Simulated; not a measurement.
# Si2NdPt2, PBE +U: a self-consistent calculation at fixed positions

Program: an electronic-structure code (development build), plane waves with its own PAW datasets. The cell is a known structure type with other elements put in, at an estimated volume. It was generated, and needn't be a real material.

## Input

Lengths are in Å, energies in eV and positions fractional. Keys for the starting density, mixing and convergence are left out.

```yaml
crystal:
  lattice:
    - [0.0, 4.233597, 0.0]
    - [4.233597, 0.0, 0.0]
    - [2.116799, 2.116799, -4.879811]
  atoms:
    - { symbol: Si, position: [0.375, 0.375, 0.25] }
    - { symbol: Si, position: [0.625, 0.625, 0.75] }
    - { symbol: Nd, position: [0.0, 0.0, 0.0] }
    - { symbol: Pt, position: [0.75, 0.25, 0.5] }
    - { symbol: Pt, position: [0.25, 0.75, 0.5] }
kpoints:
  mp_grid: { grid: [5, 5, 4], shift: [0.0, 0.0, 0.5] }
magnetization:
  spin_polarized: false
scf:
  occupations: { method: fermi_dirac, width: 0.0106 }
hamiltonian:
  pseudopotentials: { kind: paw }
  xc: pbe
  hubbard:
    projectors: all-electron-ortho-atomic
    sites: [{ species: Nd, l: f, u_eff: 2.83 }]
basis:
  ecutwfc: 420
```

## Result

- Free energy: -33650.1470 eV per cell, -6730.0294 eV per atom (its zero depends on the PAW datasets)
- Energy extrapolated to zero smearing: -33650.1454 eV per cell
- Valence electrons: 58
- k-points at the start of the run: 50 (the crystal's symmetry wasn't imposed)
- Spin: not polarised

Electrons near each atom are the smooth valence density's integral over a sphere (radii in Å: Si 1.40, Nd 1.40, Pt 1.40). The spheres may overlap, only waves up to 11 Å⁻¹ are summed, and the values aren't ionic charges.

| Atom | Electrons |
|---|---|
| Si 1 | 3.82 |
| Si 2 | 3.82 |
| Nd 3 | 11.55 |
| Pt 4 | 17.25 |
| Pt 5 | 17.25 |

Eigenvalues of the Hubbard occupation matrices (for one spin):

- Nd 3 4f: 0.01 0.01 0.01 0.01 0.02 0.70 0.95

Long-wave Fourier components of the smooth valence density, as its integral over the cell times exp(-iG·r), in electrons:

| h k l | d, Å | Re | Im |
|---|---|---|---|
| 0 0 1 | 4.880 | -19.2 | 0.00 |
| 0 1 1 | 3.884 | 5.93 | 0.00 |
| 1 0 1 | 3.884 | 5.93 | 0.00 |
| 0 1 0 | 3.884 | 5.93 | 0.00 |
| 1 0 0 | 3.884 | 5.93 | 0.00 |
| 1 -1 0 | 2.994 | -13.1 | 0.00 |
| 1 1 1 | 2.994 | -13.1 | 0.00 |
| 0 1 2 | 2.580 | 6.11 | 0.00 |
| 1 0 2 | 2.580 | 6.14 | 0.00 |
| 0 1 -1 | 2.580 | 6.10 | 0.00 |
| 1 0 -1 | 2.580 | 6.13 | 0.00 |
| 1 1 2 | 2.552 | 23.4 | 0.00 |
| 1 -1 1 | 2.552 | 23.4 | 0.00 |
| 1 -1 -1 | 2.552 | 23.4 | 0.00 |

This state isn't known to be the ground state.
